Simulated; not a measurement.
# Cl4Nb2F4, PBE: a self-consistent calculation at fixed positions

Program: an electronic-structure code (development build), plane waves with its own PAW datasets. The cell is a known structure type with other elements put in, then strained and with its atoms displaced. It was generated, and needn't be a real material.

## Input

Lengths are in Å, energies in eV and positions fractional. Keys for the starting density, mixing and convergence are left out.

```yaml
crystal:
  lattice:
    - [5.851823, -0.03377, 0.045327]
    - [2.955741, -5.103281, 0.03174]
    - [2.196736, -0.002715, -5.763603]
  atoms:
    - { symbol: Cl, position: [0.430572, 0.584363, 0.233166] }
    - { symbol: Cl, position: [0.008189, 0.534816, 0.784974] }
    - { symbol: Cl, position: [0.587204, 0.39564, 0.747888] }
    - { symbol: Cl, position: [0.993297, 0.432551, 0.261871] }
    - { symbol: Nb, position: [0.128069, 0.706651, 0.010585] }
    - { symbol: Nb, position: [0.880544, 0.242174, 0.017036] }
    - { symbol: F, position: [0.857036, 0.991045, 0.312108] }
    - { symbol: F, position: [0.148354, 0.998478, 0.688161] }
    - { symbol: F, position: [0.644496, 0.012862, 0.152092] }
    - { symbol: F, position: [0.352025, 0.019326, 0.832931] }
kpoints:
  mp_grid: { grid: [4, 4, 3], shift: [0.5, 0.0, 0.0] }
magnetization:
  spin_polarized: false
scf:
  occupations: { method: fermi_dirac }
  lower_state_search: "off"
hamiltonian:
  pseudopotentials: { kind: paw }
  xc: pbe
basis:
  ecutwfc: 420
```

## Result

- Free energy: -16658.1377 eV per cell, -1665.8138 eV per atom (its zero depends on the PAW datasets)
- Energy extrapolated to zero smearing: -16658.1067 eV per cell
- Valence electrons: 82
- k-points at the start of the run: 24
- Spin: not polarised

Electrons near each atom are the smooth valence density's integral over a sphere (radii in Å: Cl 1.28, Nb 1.40, F 0.96). The spheres may overlap, only waves up to 11 Å⁻¹ are summed, and the values aren't ionic charges.

| Atom | Electrons |
|---|---|
| Cl 1 | 6.33 |
| Cl 2 | 6.41 |
| Cl 3 | 6.25 |
| Cl 4 | 6.36 |
| Nb 5 | 11.40 |
| Nb 6 | 11.37 |
| F 7 | 6.69 |
| F 8 | 6.65 |
| F 9 | 6.67 |
| F 10 | 6.64 |

Long-wave Fourier components of the smooth valence density, as its integral over the cell times exp(-iG·r), in electrons:

| h k l | d, Å | Re | Im |
|---|---|---|---|
| 0 0 1 | 5.780 | 24.2 | -1.49 |
| 0 1 0 | 5.086 | 4.47 | -2.84 |
| 1 1 0 | 4.852 | 11.9 | 1.54 |
| 1 0 0 | 4.803 | 14.7 | -0.13 |
| 1 1 1 | 4.449 | 16.7 | 0.66 |
| 1 0 1 | 4.422 | 19.7 | -1.62 |
| 0 1 -1 | 3.825 | -3.48 | -0.97 |
| 0 1 1 | 3.812 | 1.29 | 0.08 |
| 1 1 -1 | 3.256 | -10.0 | 3.85 |
| 1 0 -1 | 3.237 | -8.61 | 0.86 |
| 1 1 2 | 2.906 | 6.51 | -2.43 |
| 1 0 2 | 2.901 | 8.54 | 1.61 |
| 2 1 1 | 2.900 | 7.35 | 0.72 |
| 1 2 0 | 2.900 | -11.0 | -0.85 |

This state isn't known to be the ground state.
